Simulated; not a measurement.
# FeZn15Se16, PBE +U: a self-consistent calculation at fixed positions

Program: an electronic-structure code (development build), plane waves with its own PAW datasets. The cell is a crystal's, with a point defect. It was generated, and needn't be a real material.

## Input

Lengths are in Å, energies in eV and positions fractional. Keys for the starting density, mixing and convergence are left out.

```yaml
crystal:
  lattice:
    - [-5.63110184, 5.63110184, 5.63110184]
    - [5.63110184, -5.63110184, 5.63110184]
    - [5.63110184, 5.63110184, -5.63110184]
  atoms:
    - { symbol: Fe, position: [0.0, 0.0, 0.0], spin: 5.0 }
    - { symbol: Zn, position: [0.0, 0.25, 0.75] }
    - { symbol: Zn, position: [0.0, 0.5, 0.5] }
    - { symbol: Zn, position: [0.0, 0.75, 0.25] }
    - { symbol: Zn, position: [0.25, 0.0, 0.75] }
    - { symbol: Zn, position: [0.25, 0.25, 0.5] }
    - { symbol: Zn, position: [0.25, 0.5, 0.25] }
    - { symbol: Zn, position: [0.25, 0.75, 0.0] }
    - { symbol: Zn, position: [0.5, 0.0, 0.5] }
    - { symbol: Zn, position: [0.5, 0.25, 0.25] }
    - { symbol: Zn, position: [0.5, 0.5, 0.0] }
    - { symbol: Zn, position: [0.5, 0.75, 0.75] }
    - { symbol: Zn, position: [0.75, 0.0, 0.25] }
    - { symbol: Zn, position: [0.75, 0.25, 0.0] }
    - { symbol: Zn, position: [0.75, 0.5, 0.75] }
    - { symbol: Zn, position: [0.75, 0.75, 0.5] }
    - { symbol: Se, position: [0.246985954, 0.246985954, 0.246985954] }
    - { symbol: Se, position: [0.25, 0.5, 0.0] }
    - { symbol: Se, position: [0.25, 0.75, 0.75] }
    - { symbol: Se, position: [0.25, 0.0, 0.5] }
    - { symbol: Se, position: [0.5, 0.25, 0.0] }
    - { symbol: Se, position: [0.5, 0.5, 0.75] }
    - { symbol: Se, position: [0.5, 0.75, 0.5] }
    - { symbol: Se, position: [0.5, 0.0, 0.25] }
    - { symbol: Se, position: [0.75, 0.25, 0.75] }
    - { symbol: Se, position: [0.75, 0.5, 0.5] }
    - { symbol: Se, position: [0.75, 0.75, 0.25] }
    - { symbol: Se, position: [0.753014046, 0.0, 0.0] }
    - { symbol: Se, position: [0.0, 0.25, 0.5] }
    - { symbol: Se, position: [0.0, 0.5, 0.25] }
    - { symbol: Se, position: [0.0, 0.753014046, 0.0] }
    - { symbol: Se, position: [0.0, 0.0, 0.753014046] }
kpoints:
  mp_grid: { grid: [3, 3, 3], shift: [0.5, 0.5, 0.5] }
magnetization:
  spin_polarized: true
scf:
  occupations: { method: fermi_dirac, width: 0.0143 }
hamiltonian:
  pseudopotentials: { kind: paw }
  xc: pbe
  hubbard:
    projectors: all-electron-ortho-atomic
    sites: [{ species: Fe, l: d, u_eff: 5.71 }]
basis:
  ecutwfc: 420
total_charge: 1
```

## Result

- Free energy: -141797.5998 eV per cell, -4431.1750 eV per atom (its zero depends on the PAW datasets)
- Energy extrapolated to zero smearing: -141797.5987 eV per cell
- Valence electrons: 451
- k-points at the start of the run: 14 (the crystal's symmetry wasn't imposed)
- Spin: collinear

Electrons near each atom are the smooth valence density's integral over a sphere (radii in Å: Fe 1.40, Zn 1.40, Se 1.40). The spheres may overlap, only waves up to 11 Å⁻¹ are summed, and the values aren't ionic charges. The spin moments are the program's own, from other spheres that don't overlap.

| Atom | Electrons | Spin moment, μB |
|---|---|---|
| Fe 1 | 15.30 | 3.44 |
| Zn 2 | 11.32 | 0.00 |
| Zn 3 | 11.32 | -0.01 |
| Zn 4 | 11.32 | 0.00 |
| Zn 5 | 11.32 | 0.00 |
| Zn 6 | 11.32 | 0.00 |
| Zn 7 | 11.32 | 0.00 |
| Zn 8 | 11.32 | 0.00 |
| Zn 9 | 11.32 | -0.01 |
| Zn 10 | 11.32 | 0.00 |
| Zn 11 | 11.33 | -0.01 |
| Zn 12 | 11.32 | 0.00 |
| Zn 13 | 11.32 | 0.00 |
| Zn 14 | 11.32 | 0.00 |
| Zn 15 | 11.32 | 0.00 |
| Zn 16 | 11.32 | 0.00 |
| Se 17 | 15.16 | -0.03 |
| Se 18 | 15.13 | -0.03 |
| Se 19 | 15.13 | -0.03 |
| Se 20 | 15.13 | -0.03 |
| Se 21 | 15.13 | -0.03 |
| Se 22 | 15.13 | -0.03 |
| Se 23 | 15.13 | -0.03 |
| Se 24 | 15.13 | -0.03 |
| Se 25 | 15.13 | -0.03 |
| Se 26 | 15.13 | -0.03 |
| Se 27 | 15.13 | -0.03 |
| Se 28 | 15.16 | -0.03 |
| Se 29 | 15.13 | -0.03 |
| Se 30 | 15.13 | -0.03 |
| Se 31 | 15.16 | -0.03 |
| Se 32 | 15.16 | -0.03 |

Eigenvalues of the Hubbard occupation matrices (spin up; spin down):

- Fe 1 3d: 0.99 0.99 0.99 0.99 1.00; 0.04 0.08 0.12 0.12 0.98

Long-wave Fourier components of the smooth valence density, as its integral over the cell times exp(-iG·r), in electrons:

| h k l | d, Å | Re | Im |
|---|---|---|---|
| 0 0 1 | 7.964 | 4.35 | 0.00 |
| 0 1 0 | 7.964 | 4.36 | 0.00 |
| 0 1 -1 | 7.964 | 4.36 | 0.00 |
| 1 0 0 | 7.964 | 4.36 | 0.00 |
| 1 0 -1 | 7.964 | 4.36 | 0.00 |
| 1 -1 0 | 7.964 | 4.35 | 0.00 |
| 1 1 -1 | 5.631 | 4.68 | 0.00 |
| 1 -1 1 | 5.631 | 4.67 | 0.00 |
| 1 -1 -1 | 5.631 | 4.67 | 0.00 |
| 2 -1 -1 | 4.598 | 3.95 | 0.51 |
| 0 1 1 | 4.598 | 3.95 | -0.51 |
| 0 1 -2 | 4.598 | 3.95 | -0.51 |
| 0 2 -1 | 4.598 | 3.97 | 0.51 |
| 1 0 1 | 4.598 | 3.95 | -0.51 |

This state isn't known to be the ground state.
